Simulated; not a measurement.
# Mg4Pt2Si2, PBE: a self-consistent calculation at fixed positions

Program: an electronic-structure code (development build), plane waves with its own PAW datasets. The cell is strained, with displaced atoms. It was generated, and needn't be a real material.

## Input

Lengths are in Å, energies in eV and positions fractional. Keys for the starting density, mixing and convergence are left out.

```yaml
crystal:
  lattice:
    - [2.068666, 3.756385, -0.096624]
    - [-2.190083, 3.826485, 0.024111]
    - [-0.242434, -0.084065, 8.595179]
  atoms:
    - { symbol: Mg, position: [0.351406, 0.333147, 0.578324] }
    - { symbol: Mg, position: [0.66117, 0.654619, 0.074677] }
    - { symbol: Mg, position: [0.341204, 0.328983, 0.924189] }
    - { symbol: Mg, position: [0.66639, 0.668149, 0.421549] }
    - { symbol: Pt, position: [0.336027, 0.330082, 0.248854] }
    - { symbol: Pt, position: [0.6719, 0.655946, 0.755473] }
    - { symbol: Si, position: [0.003198, 0.99877, 0.250128] }
    - { symbol: Si, position: [0.999152, 0.99029, 0.754929] }
kpoints:
  mp_grid: { grid: [5, 5, 2], shift: [0.5, 0.5, 0.0] }
magnetization:
  spin_polarized: false
scf:
  occupations: { method: fermi_dirac }
  lower_state_search: "off"
hamiltonian:
  pseudopotentials: { kind: paw }
  xc: pbe
basis:
  ecutwfc: 420
```

## Result

- Free energy: -34017.5564 eV per cell, -4252.1946 eV per atom (its zero depends on the PAW datasets)
- Energy extrapolated to zero smearing: -34017.5243 eV per cell
- Valence electrons: 84
- k-points at the start of the run: 26
- Spin: not polarised

Electrons near each atom are the smooth valence density's integral over a sphere (radii in Å: Mg 1.40, Pt 1.40, Si 1.40). The spheres may overlap, only waves up to 11 Å⁻¹ are summed, and the values aren't ionic charges.

| Atom | Electrons |
|---|---|
| Mg 1 | 9.06 |
| Mg 2 | 9.10 |
| Mg 3 | 9.11 |
| Mg 4 | 9.06 |
| Pt 5 | 17.15 |
| Pt 6 | 17.16 |
| Si 7 | 3.43 |
| Si 8 | 3.43 |

Long-wave Fourier components of the smooth valence density, as the integral over the cell of the density times exp(-iG·r), in electrons:

| h k l | d, Å | Re | Im |
|---|---|---|---|
| 0 0 1 | 8.584 | 0.98 | 0.04 |
| 0 0 2 | 4.292 | -13.6 | 0.98 |
| 1 1 0 | 3.789 | -23.1 | -0.02 |
| 0 1 0 | 3.762 | -25.8 | -0.86 |
| 1 0 0 | 3.657 | -25.9 | 0.82 |
| 0 1 1 | 3.498 | -9.70 | -0.76 |
| 1 1 -1 | 3.493 | -8.98 | -1.45 |
| 1 1 1 | 3.440 | 8.58 | -0.44 |
| 1 0 -1 | 3.438 | 9.44 | -0.17 |
| 0 1 -1 | 3.396 | 8.05 | 0.57 |
| 1 0 1 | 3.295 | -9.11 | 0.09 |
| 0 1 2 | 2.887 | -0.26 | 0.53 |
| 1 1 -2 | 2.870 | 0.26 | 1.41 |
| 1 0 -2 | 2.868 | 0.78 | -0.13 |

This state isn't known to be the ground state.
